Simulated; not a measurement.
# TaF3, a composed functional: a self-consistent calculation at fixed positions

Program: an electronic-structure code (development build), plane waves with its own PAW datasets. The cell is strained, with displaced atoms. It was generated, and needn't be a real material.

## Input

Lengths are in Å, energies in eV and positions fractional. Keys for the starting density, mixing and convergence are left out.

```yaml
crystal:
  lattice:
    - [3.888578, -0.002465, 0.002486]
    - [-0.002465, 3.90048, 0.009387]
    - [0.002486, 0.009387, 3.884787]
  atoms:
    - { symbol: Ta, position: [0.997625, 0.003594, 0.997605] }
    - { symbol: F, position: [0.496043, 0.005713, 0.982435] }
    - { symbol: F, position: [0.004659, 0.508365, 0.013783] }
    - { symbol: F, position: [0.996787, 0.001922, 0.499653] }
kpoints:
  mp_grid: { grid: [5, 5, 5], shift: [0.5, 0.5, 0.5] }
magnetization:
  spin_polarized: false
scf:
  occupations: { method: fermi_dirac }
  lower_state_search: "off"
hamiltonian:
  pseudopotentials: { kind: paw }
  xc: { exchange: pbe, correlation: pbe }
basis:
  ecutwfc: 420
```

## Result

- Free energy: -12357.7051 eV per cell, -3089.4263 eV per atom (its zero depends on the PAW datasets)
- Energy extrapolated to zero smearing: -12357.6352 eV per cell
- Valence electrons: 34
- k-points at the start of the run: 63
- Spin: not polarised

Electrons near each atom are the smooth valence density's integral over a sphere (radii in Å: Ta 1.40, F 0.96). The spheres may overlap, only waves up to 11 Å⁻¹ are summed, and the values aren't ionic charges.

| Atom | Electrons |
|---|---|
| Ta 1 | 12.27 |
| F 2 | 6.85 |
| F 3 | 6.84 |
| F 4 | 6.85 |

Long-wave Fourier components of the smooth valence density, as its integral over the cell times exp(-iG·r), in electrons:

| h k l | d, Å | Re | Im |
|---|---|---|---|
| 0 1 0 | 3.900 | 14.4 | -0.16 |
| 1 0 0 | 3.889 | 14.4 | -0.08 |
| 0 0 1 | 3.885 | 14.3 | 0.26 |
| 0 1 1 | 2.759 | 0.83 | 1.12 |
| 1 -1 0 | 2.756 | 0.79 | -0.05 |
| 1 1 0 | 2.752 | 0.80 | 0.48 |
| 1 0 1 | 2.750 | 0.79 | -1.24 |
| 1 0 -1 | 2.747 | 0.79 | 0.65 |
| 0 1 -1 | 2.746 | 0.71 | -1.08 |
| 1 1 1 | 2.250 | -8.86 | 0.29 |
| 1 -1 -1 | 2.250 | -8.92 | -0.31 |
| 1 -1 1 | 2.245 | -8.87 | -0.40 |
| 1 1 -1 | 2.241 | -8.90 | 0.39 |
| 0 2 0 | 1.950 | 15.0 | -0.94 |

This state isn't known to be the ground state.
